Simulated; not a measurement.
# Mo2S4, PBE0: a self-consistent calculation at fixed positions

Program: an electronic-structure code (development build), plane waves with its own PAW datasets. The cell matches entry 9009144 of the Crystallography Open Database, at 0.967 times its volume per atom.

## Input

Lengths are in Å, energies in eV and positions fractional. Keys for the starting density, mixing and convergence are left out.

```yaml
crystal:
  lattice:
    - [3.12485533, 0.0, 0.0]
    - [-1.56242767, 2.70620738, 0.0]
    - [0.0, 0.0, 12.15671951]
  atoms:
    - { symbol: Mo, position: [0.33333, 0.66667, 0.25] }
    - { symbol: Mo, position: [0.66666, 0.33333, 0.75] }
    - { symbol: S, position: [0.33333, 0.66667, 0.629] }
    - { symbol: S, position: [0.66666, 0.33333, 0.129] }
    - { symbol: S, position: [0.33333, 0.66667, 0.871] }
    - { symbol: S, position: [0.66667, 0.33334, 0.371] }
kpoints:
  mp_grid: { grid: [4, 4, 1], shift: [0, 0, 0] }
magnetization:
  spin_polarized: false
scf:
  occupations: { method: fermi_dirac }
hamiltonian:
  pseudopotentials: { kind: paw }
  xc: pbe0
basis:
  ecutwfc: 420
```

## Result

The hybrid ran on the mesh above. Its free energy and density were then corrected to a 7×7×2 mesh, by adding the change that a PBE run showed between the two meshes.

- Free energy: -13531.2399 eV per cell, -2255.2066 eV per atom (its zero depends on the PAW datasets)
- Valence electrons: 52
- k-points at the start of the run: 4
- Spin: not polarised

Electrons near each atom are the smooth valence density's integral over a sphere (radii in Å: Mo 1.40, S 1.32). The spheres may overlap, only waves up to 11 Å⁻¹ are summed, and the values aren't ionic charges.

| Atom | Electrons |
|---|---|
| Mo 1 | 13.25 |
| Mo 2 | 13.25 |
| S 3 | 5.65 |
| S 4 | 5.65 |
| S 5 | 5.65 |
| S 6 | 5.65 |

Long-wave Fourier components of the smooth valence density, as its integral over the cell times exp(-iG·r), in electrons:

| h k l | d, Å | Re | Im |
|---|---|---|---|
| 0 0 2 | 6.078 | -24.6 | 0.00 |
| 0 0 4 | 3.039 | 5.10 | 0.00 |
| 1 0 0 | 2.706 | -11.2 | 0.00 |
| 0 1 0 | 2.706 | -11.2 | 0.00 |
| 1 -1 0 | 2.706 | -11.2 | 0.00 |
| 1 0 1 | 2.642 | -6.36 | 0.00 |
| 1 0 -1 | 2.642 | 6.36 | 0.00 |
| 0 1 1 | 2.642 | 6.36 | 0.00 |
| 0 1 -1 | 2.642 | -6.36 | 0.00 |
| 1 -1 1 | 2.642 | 6.36 | 0.00 |
| 1 -1 -1 | 2.642 | -6.36 | 0.00 |
| 1 0 2 | 2.472 | 6.23 | 0.00 |
| 1 0 -2 | 2.472 | 6.23 | 0.00 |
| 0 1 2 | 2.472 | 6.23 | 0.00 |

This state isn't known to be the ground state.
